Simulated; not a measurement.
# Si2ThOs2, PBE: a self-consistent calculation at fixed positions

Program: an electronic-structure code (development build), plane waves with its own PAW datasets. The cell is strained, with displaced atoms. It was generated, and needn't be a real material.

## Input

Lengths are in Å, energies in eV and positions fractional. Keys for the starting density, mixing and convergence are left out.

```yaml
crystal:
  lattice:
    - [0.011306, 4.166848, 0.005995]
    - [4.256979, 0.011306, 0.011339]
    - [2.120867, 2.082058, -4.892352]
  atoms:
    - { symbol: Si, position: [0.40802, 0.371834, 0.269359] }
    - { symbol: Si, position: [0.650165, 0.596241, 0.7373] }
    - { symbol: Th, position: [0.050461, 0.006112, 0.003428] }
    - { symbol: Os, position: [0.7691, 0.241317, 0.497227] }
    - { symbol: Os, position: [0.2598, 0.72866, 0.509584] }
kpoints:
  mp_grid: { grid: [5, 5, 4], shift: [0.0, 0.0, 0.5] }
magnetization:
  spin_polarized: false
scf:
  occupations: { method: fermi_dirac, width: 0.0565 }
  lower_state_search: "off"
hamiltonian:
  pseudopotentials: { kind: paw }
  xc: pbe
basis:
  ecutwfc: 420
```

## Result

- Free energy: -37277.8528 eV per cell, -7455.5706 eV per atom (its zero depends on the PAW datasets)
- Energy extrapolated to zero smearing: -37277.8367 eV per cell
- Valence electrons: 52
- k-points at the start of the run: 50
- Spin: not polarised

Electrons near each atom are the smooth valence density's integral over a sphere (radii in Å: Si 1.40, Th 1.40, Os 1.40). The spheres may overlap, only waves up to 11 Å⁻¹ are summed, and the values aren't ionic charges.

| Atom | Electrons |
|---|---|
| Si 1 | 4.14 |
| Si 2 | 4.13 |
| Th 3 | 8.56 |
| Os 4 | 15.20 |
| Os 5 | 15.18 |

Long-wave Fourier components of the smooth valence density, as its integral over the cell times exp(-iG·r), in electrons:

| h k l | d, Å | Re | Im |
|---|---|---|---|
| 0 0 1 | 4.901 | -18.6 | 0.40 |
| 0 1 0 | 3.912 | 2.09 | -0.63 |
| 0 1 1 | 3.897 | 3.78 | -0.54 |
| 1 0 0 | 3.839 | 3.50 | -1.39 |
| 1 0 1 | 3.831 | 3.45 | -1.51 |
| 1 1 1 | 2.986 | -12.6 | -1.33 |
| 1 -1 0 | 2.970 | -12.2 | 1.68 |
| 0 1 -1 | 2.599 | 4.89 | 0.22 |
| 0 1 2 | 2.585 | 4.38 | -0.12 |
| 1 0 -1 | 2.575 | 2.45 | -0.86 |
| 1 0 2 | 2.568 | 2.75 | -1.07 |
| 1 1 0 | 2.556 | 17.5 | -0.82 |
| 1 1 2 | 2.543 | 16.9 | -1.49 |
| 1 -1 1 | 2.542 | 17.0 | -3.76 |

This state isn't known to be the ground state.
